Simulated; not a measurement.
# Ca2Mo2O8, PBEsol with spin-orbit coupling: a self-consistent calculation at fixed positions

Program: an electronic-structure code (development build), plane waves with its own PAW datasets. The cell is strained, with displaced atoms. It was generated, and needn't be a real material.

## Input

Lengths are in Å, energies in eV and positions fractional. Keys for the starting density, mixing and convergence are left out.

```yaml
crystal:
  lattice:
    - [-2.64529917, 5.51975708, 2.65645788]
    - [2.51884164, -5.51365963, 2.60522773]
    - [2.67828581, 5.52908094, -2.64305187]
  atoms:
    - { symbol: Ca, position: [0.61432519, 0.26271294, 0.87594827] }
    - { symbol: Ca, position: [0.36752495, 0.73067566, 0.12363484] }
    - { symbol: Mo, position: [0.13806392, 0.26759344, 0.36789514] }
    - { symbol: Mo, position: [0.86750791, 0.74934346, 0.63599949] }
    - { symbol: O, position: [0.17377356, 0.09778673, 0.87736715] }
    - { symbol: O, position: [0.76246005, 0.35741255, 0.54311936] }
    - { symbol: O, position: [0.80568216, 0.89125421, 0.1370444] }
    - { symbol: O, position: [0.25620019, 0.62765714, 0.45520879] }
    - { symbol: O, position: [0.01319566, 0.3030715, 0.71250895] }
    - { symbol: O, position: [0.37870545, 0.14239089, 0.18423442] }
    - { symbol: O, position: [0.93870888, 0.65831952, 0.26037462] }
    - { symbol: O, position: [0.57771922, 0.80302387, 0.77399597] }
kpoints:
  mp_grid: { grid: [4, 5, 4], shift: [0.0, 0.0, 0.5] }
magnetization:
  noncollinear: true
  spin_orbit: true
scf:
  occupations: { method: methfessel_paxton, width: 0.1309 }
hamiltonian:
  pseudopotentials: { kind: paw_fr }
  xc: pbesol
basis:
  ecutwfc: 420
```

## Result

- Free energy: -17877.8030 eV per cell, -1489.8169 eV per atom (its zero depends on the PAW datasets)
- Energy extrapolated to zero smearing: -17877.8030 eV per cell
- Valence electrons: 96
- k-points at the start of the run: 40
- Spin: spinor wavefunctions, with every site's spin moment under 0.01 μB

Electrons near each atom are the smooth valence density's integral over a sphere (radii in Å: Ca 1.40, Mo 1.40, O 0.95). The spheres may overlap, only waves up to 11 Å⁻¹ are summed, and the values aren't ionic charges.

| Atom | Electrons |
|---|---|
| Ca 1 | 8.63 |
| Ca 2 | 8.53 |
| Mo 3 | 14.40 |
| Mo 4 | 13.65 |
| O 5 | 5.83 |
| O 6 | 5.73 |
| O 7 | 5.77 |
| O 8 | 6.04 |
| O 9 | 5.58 |
| O 10 | 5.63 |
| O 11 | 5.55 |
| O 12 | 5.59 |

Long-wave Fourier components of the smooth valence density, as its integral over the cell times exp(-iG·r), in electrons:

| h k l | d, Å | Re | Im |
|---|---|---|---|
| 1 -1 1 | 5.524 | 2.61 | -3.34 |
| 1 0 0 | 4.754 | 9.42 | -0.08 |
| 0 1 -1 | 4.745 | 12.2 | -0.39 |
| 0 0 1 | 4.712 | -4.69 | 0.02 |
| 1 -1 0 | 4.690 | 5.54 | 1.18 |
| 1 0 -1 | 3.756 | 0.17 | -0.88 |
| 0 1 0 | 3.640 | -0.55 | 0.24 |
| 0 1 -2 | 3.110 | -27.4 | -0.86 |
| 2 -1 0 | 3.102 | 25.6 | -0.25 |
| 1 0 1 | 3.048 | -26.9 | -1.60 |
| 1 -2 1 | 3.031 | 29.0 | 2.25 |
| 2 -1 1 | 3.021 | -5.43 | 0.25 |
| 1 -2 2 | 3.014 | -1.22 | -1.37 |
| 1 -1 2 | 3.013 | -9.06 | 0.42 |

This state isn't known to be the ground state.
